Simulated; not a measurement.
# Sn4F4O4, r2SCAN: a self-consistent calculation at fixed positions

Program: an electronic-structure code (development build), plane waves with its own PAW datasets. The cell is disordered. It was generated, and needn't be a real material.

## Input

Lengths are in Å, energies in eV and positions fractional. Keys for the starting density, mixing and convergence are left out.

```yaml
crystal:
  lattice:
    - [5.177365, 0.56711, 0.132713]
    - [-1.445909, 4.840409, -0.346987]
    - [-0.4591, 0.444833, 5.868219]
  atoms:
    - { symbol: Sn, position: [0.089588, 0.354144, 0.759423] }
    - { symbol: Sn, position: [0.427218, 0.881245, 0.848315] }
    - { symbol: Sn, position: [0.193788, 0.13726, 0.216203] }
    - { symbol: Sn, position: [0.693187, 0.090581, 0.429007] }
    - { symbol: F, position: [0.869048, 0.723392, 0.288636] }
    - { symbol: F, position: [0.30465, 0.7192, 0.470601] }
    - { symbol: F, position: [0.751253, 0.537333, 0.956283] }
    - { symbol: F, position: [0.559296, 0.542002, 0.389338] }
    - { symbol: O, position: [0.897277, 0.903247, 0.925497] }
    - { symbol: O, position: [0.819067, 0.712315, 0.644784] }
    - { symbol: O, position: [0.557619, 0.396543, 0.697272] }
    - { symbol: O, position: [0.131282, 0.596979, 0.120327] }
kpoints:
  mp_grid: { grid: [4, 4, 3], shift: [0.5, 0.5, 0.0] }
magnetization:
  spin_polarized: false
scf:
  occupations: { method: fermi_dirac }
  lower_state_search: "off"
hamiltonian:
  pseudopotentials: { kind: paw }
  xc: r2scan
basis:
  ecutwfc: 500
```

## Result

- Free energy: -29643.6834 eV per cell, -2470.3070 eV per atom (its zero depends on the PAW datasets)
- Energy extrapolated to zero smearing: -29643.5773 eV per cell
- Valence electrons: 108
- k-points at the start of the run: 24
- Spin: not polarised

Electrons near each atom are the smooth valence density's integral over a sphere (radii in Å: Sn 1.40, F 0.96, O 0.95). The spheres may overlap, only waves up to 11 Å⁻¹ are summed, and the values aren't ionic charges.

| Atom | Electrons |
|---|---|
| Sn 1 | 12.06 |
| Sn 2 | 12.03 |
| Sn 3 | 12.10 |
| Sn 4 | 12.10 |
| F 5 | 6.65 |
| F 6 | 6.70 |
| F 7 | 6.64 |
| F 8 | 6.68 |
| O 9 | 5.44 |
| O 10 | 5.37 |
| O 11 | 5.42 |
| O 12 | 5.42 |

Long-wave Fourier components of the smooth valence density, as its integral over the cell times exp(-iG·r), in electrons:

| h k l | d, Å | Re | Im |
|---|---|---|---|
| 0 0 1 | 5.896 | -3.59 | 2.88 |
| 1 0 0 | 5.120 | 0.91 | 2.58 |
| 0 1 0 | 4.979 | -2.49 | 8.33 |
| 1 0 -1 | 3.944 | 13.2 | -3.69 |
| 1 -1 0 | 3.943 | 3.55 | 0.63 |
| 0 1 1 | 3.839 | 0.74 | -4.30 |
| 1 0 1 | 3.792 | 8.32 | -11.3 |
| 0 1 -1 | 3.770 | 0.40 | 8.12 |
| 1 -1 -1 | 3.348 | 9.52 | 1.79 |
| 1 1 0 | 3.285 | -8.69 | -5.53 |
| 1 -1 1 | 3.211 | -5.62 | -13.9 |
| 0 0 2 | 2.948 | -8.49 | 16.2 |
| 1 1 -1 | 2.886 | -17.6 | -4.65 |
| 1 1 1 | 2.854 | -4.42 | -14.0 |

This state isn't known to be the ground state.
